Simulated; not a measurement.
# BaPtGe3, PBE: a self-consistent calculation at fixed positions

Program: an electronic-structure code (development build), plane waves with its own PAW datasets. The cell is strained, with displaced atoms. It was generated, and needn't be a real material.

## Input

Lengths are in Å, energies in eV and positions fractional. Keys for the starting density, mixing and convergence are left out.

```yaml
crystal:
  lattice:
    - [-0.098006, 4.663976, -0.005824]
    - [4.507927, -0.098006, 0.00228]
    - [2.202405, 2.289516, -5.151968]
  atoms:
    - { symbol: Ba, position: [0.95063, 0.95323, 0.049542] }
    - { symbol: Pt, position: [0.719184, 0.712352, 0.645567] }
    - { symbol: Ge, position: [0.398554, 0.37659, 0.228795] }
    - { symbol: Ge, position: [0.765286, 0.264771, 0.496562] }
    - { symbol: Ge, position: [0.220943, 0.784446, 0.496259] }
kpoints:
  mp_grid: { grid: [4, 4, 4], shift: [0.5, 0.5, 0.5] }
magnetization:
  spin_polarized: false
scf:
  occupations: { method: fermi_dirac }
  lower_state_search: "off"
hamiltonian:
  pseudopotentials: { kind: paw }
  xc: pbe
basis:
  ecutwfc: 420
```

## Result

- Free energy: -31358.7466 eV per cell, -6271.7493 eV per atom (its zero depends on the PAW datasets)
- Energy extrapolated to zero smearing: -31358.7084 eV per cell
- Valence electrons: 70
- k-points at the start of the run: 32
- Spin: not polarised

Electrons near each atom are the smooth valence density's integral over a sphere (radii in Å: Ba 1.40, Pt 1.40, Ge 1.40). The spheres may overlap, only waves up to 11 Å⁻¹ are summed, and the values aren't ionic charges.

| Atom | Electrons |
|---|---|
| Ba 1 | 7.47 |
| Pt 2 | 17.40 |
| Ge 3 | 12.96 |
| Ge 4 | 13.27 |
| Ge 5 | 13.46 |

Long-wave Fourier components of the smooth valence density, as its integral over the cell times exp(-iG·r), in electrons:

| h k l | d, Å | Re | Im |
|---|---|---|---|
| 0 0 1 | 5.150 | -25.4 | -2.70 |
| 1 0 1 | 4.250 | -14.7 | -2.48 |
| 1 0 0 | 4.242 | -3.34 | 8.74 |
| 0 1 0 | 4.129 | -4.69 | 6.81 |
| 0 1 1 | 4.126 | -13.4 | -3.64 |
| 1 -1 0 | 3.311 | 6.38 | -5.80 |
| 1 1 1 | 3.172 | 3.82 | -2.75 |
| 1 -1 1 | 2.788 | 14.6 | 2.12 |
| 1 -1 -1 | 2.782 | 16.5 | 5.32 |
| 1 0 2 | 2.768 | 21.0 | 5.94 |
| 1 0 -1 | 2.761 | 13.1 | -11.0 |
| 0 1 -1 | 2.732 | 15.6 | -9.64 |
| 0 1 2 | 2.729 | 18.2 | 6.73 |
| 1 1 2 | 2.702 | 20.1 | -0.67 |

This state isn't known to be the ground state.
